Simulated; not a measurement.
# Ni2Eu4Ga6, r2SCAN: a self-consistent calculation at fixed positions

Program: an electronic-structure code (development build), plane waves with its own PAW datasets. The cell is a known structure type with other elements put in, then strained and with its atoms displaced. It was generated, and needn't be a real material.

## Input

Lengths are in Å, energies in eV and positions fractional. Keys for the starting density, mixing and convergence are left out.

```yaml
crystal:
  lattice:
    - [5.595506, 0.022068, -0.039761]
    - [-2.778641, 4.893976, 0.019329]
    - [-0.060855, -0.000975, 8.62953]
  atoms:
    - { symbol: Ni, position: [0.971462, 0.948482, 0.022167] }
    - { symbol: Ni, position: [0.010657, 0.002825, 0.468738] }
    - { symbol: Eu, position: [0.696581, 0.398657, 0.56695] }
    - { symbol: Eu, position: [0.373669, 0.651546, 0.048983] }
    - { symbol: Eu, position: [0.639551, 0.275861, 0.951008] }
    - { symbol: Eu, position: [0.310949, 0.619195, 0.458611] }
    - { symbol: Ga, position: [0.31264, 0.191089, 0.225362] }
    - { symbol: Ga, position: [0.172371, 0.330337, 0.750112] }
    - { symbol: Ga, position: [0.869423, 0.262255, 0.261007] }
    - { symbol: Ga, position: [0.693441, 0.905176, 0.750412] }
    - { symbol: Ga, position: [0.848089, 0.686019, 0.23707] }
    - { symbol: Ga, position: [0.17198, 0.873178, 0.716832] }
kpoints:
  mp_grid: { grid: [4, 4, 2], shift: [0.0, 0.5, 0.0] }
magnetization:
  spin_polarized: false
scf:
  occupations: { method: fermi_dirac }
hamiltonian:
  pseudopotentials: { kind: paw }
  xc: r2scan
basis:
  ecutwfc: 500
```

## Result

- Free energy: -69527.9753 eV per cell, -5793.9979 eV per atom (its zero depends on the PAW datasets)
- Energy extrapolated to zero smearing: -69527.7150 eV per cell
- Valence electrons: 182
- k-points at the start of the run: 16
- Spin: not polarised

Electrons near each atom are the smooth valence density's integral over a sphere (radii in Å: Ni 1.38, Eu 1.40, Ga 1.40). The spheres may overlap, only waves up to 11 Å⁻¹ are summed, and the values aren't ionic charges.

| Atom | Electrons |
|---|---|
| Ni 1 | 17.60 |
| Ni 2 | 17.54 |
| Eu 3 | 14.85 |
| Eu 4 | 14.84 |
| Eu 5 | 14.85 |
| Eu 6 | 14.83 |
| Ga 7 | 12.20 |
| Ga 8 | 12.16 |
| Ga 9 | 12.20 |
| Ga 10 | 12.11 |
| Ga 11 | 12.31 |
| Ga 12 | 12.11 |

Long-wave Fourier components of the smooth valence density, as its integral over the cell times exp(-iG·r), in electrons:

| h k l | d, Å | Re | Im |
|---|---|---|---|
| 0 0 1 | 8.629 | 0.12 | -3.50 |
| 0 1 0 | 4.905 | 11.7 | -3.14 |
| 1 0 0 | 4.877 | 21.3 | 0.52 |
| 1 -1 0 | 4.844 | 23.0 | -1.08 |
| 0 0 2 | 4.314 | 6.33 | -9.27 |
| 1 0 -1 | 4.268 | -11.8 | 14.1 |
| 0 1 -1 | 4.264 | 9.60 | -6.76 |
| 0 1 1 | 4.264 | 4.97 | 7.05 |
| 1 -1 -1 | 4.246 | 6.08 | 7.68 |
| 1 0 1 | 4.223 | -7.04 | -3.10 |
| 1 -1 1 | 4.202 | -4.50 | -6.37 |
| 1 0 -2 | 3.251 | -2.33 | -0.68 |
| 1 -1 -2 | 3.241 | 15.5 | 4.14 |
| 0 1 -2 | 3.240 | -7.12 | 7.19 |

This state isn't known to be the ground state.
